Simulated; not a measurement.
# Br3S4, r2SCAN with spin-orbit coupling: a self-consistent calculation at fixed positions

Program: an electronic-structure code (development build), plane waves with its own PAW datasets. The cell is a crystal's, with a point defect. It was generated, and needn't be a real material.

## Input

Lengths are in Å, energies in eV and positions fractional. Keys for the starting density, mixing and convergence are left out.

```yaml
crystal:
  lattice:
    - [-13.859011, 0.218794, 0.042967]
    - [0.046694, -3.328321, 2.696176]
    - [-0.0634, 3.288, 2.643993]
  atoms:
    - { symbol: Br, position: [0.835338, 0.925395, 0.019812] }
    - { symbol: Br, position: [0.168254, 0.041656, 0.960139] }
    - { symbol: Br, position: [0.666129, 0.460772, 0.541647] }
    - { symbol: S, position: [0.955507, 0.220994, 0.393103] }
    - { symbol: S, position: [0.048115, 0.419906, 0.216123] }
    - { symbol: S, position: [0.541912, 0.698738, 0.915109] }
    - { symbol: S, position: [0.459432, 0.858649, 0.676348] }
kpoints:
  mp_grid: { grid: [2, 4, 5], shift: [0.0, 0.0, 0.5] }
magnetization:
  noncollinear: true
  spin_orbit: true
scf:
  occupations: { method: fermi_dirac }
hamiltonian:
  pseudopotentials: { kind: paw_fr }
  xc: r2scan
total_charge: 1
basis:
  ecutwfc: 500
```

## Result

- Free energy: -11989.8288 eV per cell, -1712.8327 eV per atom (its zero depends on the PAW datasets)
- Energy extrapolated to zero smearing: -11989.7387 eV per cell
- Valence electrons: 44
- k-points at the start of the run: 22
- Spin: spinor wavefunctions, with every site's spin moment under 0.01 μB

Electrons near each atom are the smooth valence density's integral over a sphere (radii in Å: Br 1.40, S 1.32). The spheres may overlap, only waves up to 11 Å⁻¹ are summed, and the values aren't ionic charges.

| Atom | Electrons |
|---|---|
| Br 1 | 5.88 |
| Br 2 | 5.90 |
| Br 3 | 5.89 |
| S 4 | 5.61 |
| S 5 | 5.61 |
| S 6 | 5.51 |
| S 7 | 5.51 |

Long-wave Fourier components of the smooth valence density, as its integral over the cell times exp(-iG·r), in electrons:

| h k l | d, Å | Re | Im |
|---|---|---|---|
| 1 0 0 | 13.853 | 3.31 | 5.62 |
| 2 0 0 | 6.927 | 8.14 | -5.22 |
| 3 0 0 | 4.618 | -5.36 | 0.31 |
| 0 1 0 | 4.186 | 2.54 | 0.72 |
| 0 0 1 | 4.123 | 3.68 | 0.94 |
| 1 -1 0 | 4.025 | 3.91 | 6.54 |
| 1 1 0 | 3.990 | 0.95 | -13.6 |
| 1 0 1 | 3.979 | 3.03 | -13.8 |
| 1 0 -1 | 3.925 | 2.40 | 7.24 |
| 2 -1 0 | 3.607 | -0.59 | 5.14 |
| 2 0 1 | 3.583 | -1.63 | -1.33 |
| 2 1 0 | 3.559 | -4.53 | 7.26 |
| 2 0 -1 | 3.504 | -2.97 | 0.68 |
| 4 0 0 | 3.463 | 0.28 | 3.02 |

A later search on this cell and these settings reached a lower state, so the state above isn't the ground state.
